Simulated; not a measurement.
# ZrCaO3, r2SCAN: a self-consistent calculation at fixed positions

Program: an electronic-structure code (development build), plane waves with its own PAW datasets. The cell is a known structure type with other elements put in, then strained and with its atoms displaced. It was generated, and needn't be a real material.

## Input

Lengths are in Å, energies in eV and positions fractional. Keys for the starting density, mixing and convergence are left out.

```yaml
crystal:
  lattice:
    - [3.889532, 0.022606, 0.040225]
    - [0.022606, 3.892333, 0.006254]
    - [0.040225, 0.006254, 3.959222]
  atoms:
    - { symbol: Zr, position: [7.2e-05, 0.991621, 0.994425] }
    - { symbol: Ca, position: [0.495637, 0.494496, 0.51155] }
    - { symbol: O, position: [0.498998, 0.00144, 0.009657] }
    - { symbol: O, position: [0.99567, 0.500692, 0.00229] }
    - { symbol: O, position: [0.999147, 0.012576, 0.504131] }
kpoints:
  mp_grid: { grid: [5, 5, 5], shift: [0.5, 0.5, 0.5] }
magnetization:
  spin_polarized: false
scf:
  occupations: { method: fermi_dirac }
  lower_state_search: "off"
hamiltonian:
  pseudopotentials: { kind: paw }
  xc: r2scan
basis:
  ecutwfc: 500
```

## Result

- Free energy: -7730.6968 eV per cell, -1546.1394 eV per atom (its zero depends on the PAW datasets)
- Energy extrapolated to zero smearing: -7730.6968 eV per cell
- Valence electrons: 40
- k-points at the start of the run: 63
- Spin: not polarised

Electrons near each atom are the smooth valence density's integral over a sphere (radii in Å: Zr 1.40, Ca 1.40, O 0.95). The spheres may overlap, only waves up to 11 Å⁻¹ are summed, and the values aren't ionic charges.

| Atom | Electrons |
|---|---|
| Zr 1 | 11.43 |
| Ca 2 | 8.32 |
| O 3 | 5.91 |
| O 4 | 5.91 |
| O 5 | 5.87 |

Long-wave Fourier components of the smooth valence density, as the integral over the cell of the density times exp(-iG·r), in electrons:

| h k l | d, Å | Re | Im |
|---|---|---|---|
| 0 0 1 | 3.959 | 6.14 | 0.51 |
| 0 1 0 | 3.892 | 6.04 | -0.28 |
| 1 0 0 | 3.889 | 6.06 | -0.05 |
| 1 0 1 | 2.803 | 6.33 | 0.34 |
| 0 1 1 | 2.780 | 6.26 | 0.53 |
| 0 1 -1 | 2.771 | 6.22 | 1.07 |
| 1 1 0 | 2.767 | 6.20 | 0.20 |
| 1 0 -1 | 2.746 | 6.16 | 0.07 |
| 1 -1 0 | 2.735 | 6.12 | -0.17 |
| 1 1 1 | 2.286 | -11.1 | 0.97 |
| 1 -1 1 | 2.263 | -11.0 | 0.15 |
| 1 1 -1 | 2.250 | -10.9 | -0.66 |
| 1 -1 -1 | 2.237 | -10.9 | -1.46 |
| 0 0 2 | 1.979 | 15.8 | -0.91 |

This state isn't known to be the ground state.
